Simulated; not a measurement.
# As4Nb5Pd4, r2SCAN: a self-consistent calculation at fixed positions

Program: an electronic-structure code (development build), plane waves with its own PAW datasets. The cell is strained, with displaced atoms. It was generated, and needn't be a real material.

## Input

Lengths are in Å, energies in eV and positions fractional. Keys for the starting density, mixing and convergence are left out.

```yaml
crystal:
  lattice:
    - [-0.104613, 0.04738, 3.752512]
    - [5.167572, -5.152048, 1.666623]
    - [5.111036, 4.990899, -1.955193]
  atoms:
    - { symbol: As, position: [0.261949, 0.80544, 0.338299] }
    - { symbol: As, position: [0.058755, 0.669081, 0.835933] }
    - { symbol: As, position: [0.749048, 0.164517, 0.675216] }
    - { symbol: As, position: [0.949829, 0.301069, 0.176913] }
    - { symbol: Nb, position: [0.372162, 0.927078, 0.695838] }
    - { symbol: Nb, position: [0.32669, 0.312086, 0.95855] }
    - { symbol: Nb, position: [0.609848, 0.05227, 0.311425] }
    - { symbol: Nb, position: [0.679267, 0.656318, 0.053168] }
    - { symbol: Pd, position: [0.110545, 0.299031, 0.527372] }
    - { symbol: Pd, position: [0.406914, 0.481702, 0.303756] }
    - { symbol: Pd, position: [0.860246, 0.720972, 0.491343] }
    - { symbol: Pd, position: [0.612876, 0.512139, 0.714041] }
    - { symbol: Nb, position: [0.025885, 0.003593, 0.98466] }
kpoints:
  mp_grid: { grid: [5, 3, 3], shift: [0.5, 0.0, 0.5] }
magnetization:
  spin_polarized: false
scf:
  occupations: { method: gaussian, width: 0.1681 }
  lower_state_search: "off"
hamiltonian:
  pseudopotentials: { kind: paw }
  xc: r2scan
basis:
  ecutwfc: 500
```

## Result

- Free energy: -70223.7371 eV per cell, -5401.8259 eV per atom (its zero depends on the PAW datasets)
- Energy extrapolated to zero smearing: -70223.6935 eV per cell
- Valence electrons: 197
- k-points at the start of the run: 23
- Spin: not polarised

Electrons near each atom are the smooth valence density's integral over a sphere (radii in Å: As 1.40, Nb 1.40, Pd 1.40). The spheres may overlap, only waves up to 11 Å⁻¹ are summed, and the values aren't ionic charges.

| Atom | Electrons |
|---|---|
| As 1 | 15.00 |
| As 2 | 15.07 |
| As 3 | 14.87 |
| As 4 | 14.94 |
| Nb 5 | 11.51 |
| Nb 6 | 11.57 |
| Nb 7 | 11.41 |
| Nb 8 | 11.52 |
| Pd 9 | 17.73 |
| Pd 10 | 17.74 |
| Pd 11 | 17.95 |
| Pd 12 | 17.83 |
| Nb 13 | 11.59 |

Long-wave Fourier components of the smooth valence density, as its integral over the cell times exp(-iG·r), in electrons:

| h k l | d, Å | Re | Im |
|---|---|---|---|
| 0 1 0 | 7.342 | -18.5 | -0.02 |
| 0 0 1 | 7.122 | -17.2 | 2.98 |
| 0 1 1 | 5.131 | -1.97 | -2.17 |
| 0 1 -1 | 5.092 | 2.02 | -3.68 |
| 0 2 0 | 3.671 | -15.2 | -2.23 |
| 1 0 -1 | 3.584 | 14.7 | -5.82 |
| 0 0 2 | 3.561 | -10.8 | 2.55 |
| 1 0 0 | 3.545 | 6.53 | 0.59 |
| 1 1 -1 | 3.490 | 7.80 | -0.97 |
| 1 1 0 | 3.459 | 6.75 | -3.44 |
| 0 2 1 | 3.273 | 28.1 | -2.61 |
| 0 2 -1 | 3.253 | -6.66 | -10.2 |
| 0 1 2 | 3.213 | -19.4 | 0.75 |
| 0 1 -2 | 3.194 | 31.4 | 2.84 |

This state isn't known to be the ground state.
